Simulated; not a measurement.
# Ge4Nd4In2, PBE: a self-consistent calculation at fixed positions

Program: an electronic-structure code (development build), plane waves with its own PAW datasets. The cell is strained, with displaced atoms. It was generated, and needn't be a real material.

## Input

Lengths are in Å, energies in eV and positions fractional. Keys for the starting density, mixing and convergence are left out.

```yaml
crystal:
  lattice:
    - [7.235432, 0.144304, 0.026186]
    - [0.144304, 7.345275, 0.048598]
    - [0.015108, 0.028039, 4.401702]
  atoms:
    - { symbol: Ge, position: [0.349308, 0.879685, 0.070268] }
    - { symbol: Ge, position: [0.111574, 0.376272, 0.054602] }
    - { symbol: Ge, position: [0.607984, 0.094255, 0.988477] }
    - { symbol: Ge, position: [0.869811, 0.62799, 0.991983] }
    - { symbol: Nd, position: [0.190366, 0.666181, 0.536357] }
    - { symbol: Nd, position: [0.319714, 0.166739, 0.502369] }
    - { symbol: Nd, position: [0.825931, 0.345897, 0.500835] }
    - { symbol: Nd, position: [0.720056, 0.830332, 0.472661] }
    - { symbol: In, position: [0.984575, 0.014019, 0.987695] }
    - { symbol: In, position: [0.495947, 0.481137, 0.002355] }
kpoints:
  mp_grid: { grid: [3, 3, 4], shift: [0.5, 0.5, 0.0] }
magnetization:
  spin_polarized: false
scf:
  occupations: { method: fermi_dirac }
  lower_state_search: "off"
hamiltonian:
  pseudopotentials: { kind: paw }
  xc: pbe
basis:
  ecutwfc: 420
```

## Result

- Free energy: -57699.3277 eV per cell, -5769.9328 eV per atom (its zero depends on the PAW datasets)
- Energy extrapolated to zero smearing: -57698.1831 eV per cell
- Valence electrons: 138
- k-points at the start of the run: 19
- Spin: not polarised

Electrons near each atom are the smooth valence density's integral over a sphere (radii in Å: Ge 1.40, Nd 1.40, In 1.40). The spheres may overlap, only waves up to 11 Å⁻¹ are summed, and the values aren't ionic charges.

| Atom | Electrons |
|---|---|
| Ge 1 | 13.07 |
| Ge 2 | 13.12 |
| Ge 3 | 13.09 |
| Ge 4 | 13.15 |
| Nd 5 | 11.59 |
| Nd 6 | 11.58 |
| Nd 7 | 11.59 |
| Nd 8 | 11.63 |
| In 9 | 11.53 |
| In 10 | 11.47 |

Long-wave Fourier components of the smooth valence density, as its integral over the cell times exp(-iG·r), in electrons:

| h k l | d, Å | Re | Im |
|---|---|---|---|
| 0 1 0 | 7.340 | 0.96 | 0.11 |
| 1 0 0 | 7.231 | 3.64 | -0.05 |
| 1 1 0 | 5.256 | -14.3 | 1.45 |
| 1 -1 0 | 5.053 | -10.3 | -1.95 |
| 0 0 1 | 4.401 | 26.4 | -6.12 |
| 0 1 1 | 3.796 | 2.47 | -1.93 |
| 1 0 1 | 3.771 | -4.61 | 1.86 |
| 0 1 -1 | 3.754 | 1.52 | 0.68 |
| 1 0 -1 | 3.749 | 3.09 | -0.99 |
| 0 2 0 | 3.670 | 6.48 | 1.68 |
| 2 0 0 | 3.615 | -5.85 | 6.33 |
| 1 1 1 | 3.398 | -5.10 | 5.09 |
| 1 1 -1 | 3.352 | 7.30 | -4.64 |
| 1 2 0 | 3.326 | 0.97 | 3.97 |

This state isn't known to be the ground state.
